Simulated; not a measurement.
# Tb2Ni2Sb4, a composed functional: a self-consistent calculation at fixed positions

Program: an electronic-structure code (development build), plane waves with its own PAW datasets. The cell is a known structure type with other elements put in, at an estimated volume. It was generated, and needn't be a real material.

## Input

Lengths are in Å, energies in eV and positions fractional. Keys for the starting density, mixing and convergence are left out.

```yaml
crystal:
  lattice:
    - [4.24070416, 0.0, 0.0]
    - [0.0, 4.24070416, 0.0]
    - [0.0, 0.0, 9.85169661]
  atoms:
    - { symbol: Tb, position: [0.25, 0.25, 0.7448] }
    - { symbol: Tb, position: [0.75, 0.75, 0.2552] }
    - { symbol: Ni, position: [0.75, 0.25, 0.0] }
    - { symbol: Ni, position: [0.25, 0.75, 0.0] }
    - { symbol: Sb, position: [0.75, 0.25, 0.5] }
    - { symbol: Sb, position: [0.25, 0.75, 0.5] }
    - { symbol: Sb, position: [0.25, 0.25, 0.1645] }
    - { symbol: Sb, position: [0.75, 0.75, 0.8355] }
kpoints:
  mp_grid: { grid: [4, 4, 2], shift: [0.0, 0.0, 0.0] }
magnetization:
  spin_polarized: false
scf:
  occupations: { method: fermi_dirac, width: 0.0731 }
  lower_state_search: "off"
hamiltonian:
  pseudopotentials: { kind: paw }
  xc:
    exchange: { pbe: { weight: 1.0, kappa: 1.002, mu: 0.238 } }
    correlation: pbe
basis:
  ecutwfc: 420
```

## Result

- Free energy: -57651.8790 eV per cell, -7206.4849 eV per atom (its zero depends on the PAW datasets)
- Energy extrapolated to zero smearing: -57651.3445 eV per cell
- Valence electrons: 134
- k-points at the start of the run: 12
- Spin: not polarised

Electrons near each atom are the smooth valence density's integral over a sphere (radii in Å: Tb 1.40, Ni 1.38, Sb 1.40). The spheres may overlap, only waves up to 11 Å⁻¹ are summed, and the values aren't ionic charges.

| Atom | Electrons |
|---|---|
| Tb 1 | 16.92 |
| Tb 2 | 16.92 |
| Ni 3 | 17.52 |
| Ni 4 | 17.52 |
| Sb 5 | 13.19 |
| Sb 6 | 13.19 |
| Sb 7 | 13.26 |
| Sb 8 | 13.26 |

Long-wave Fourier components of the smooth valence density, as its integral over the cell times exp(-iG·r), in electrons:

| h k l | d, Å | Re | Im |
|---|---|---|---|
| 0 0 1 | 9.852 | 20.0 | 0.00 |
| 0 0 2 | 4.926 | 14.0 | 0.00 |
| 0 1 1 | 3.895 | 9.18 | 0.00 |
| 0 1 -1 | 3.895 | -9.18 | 0.00 |
| 1 0 1 | 3.895 | 9.18 | 0.00 |
| 1 0 -1 | 3.895 | -9.18 | 0.00 |
| 0 0 3 | 3.284 | -7.18 | 0.00 |
| 0 1 2 | 3.214 | -18.1 | 0.00 |
| 0 1 -2 | 3.214 | 18.1 | 0.00 |
| 1 0 2 | 3.214 | -18.1 | 0.00 |
| 1 0 -2 | 3.214 | 18.1 | 0.00 |
| 1 1 0 | 2.999 | 4.09 | 0.00 |
| 1 -1 0 | 2.999 | -4.09 | 0.00 |
| 1 1 1 | 2.869 | 1.55 | 0.00 |

This state isn't known to be the ground state.
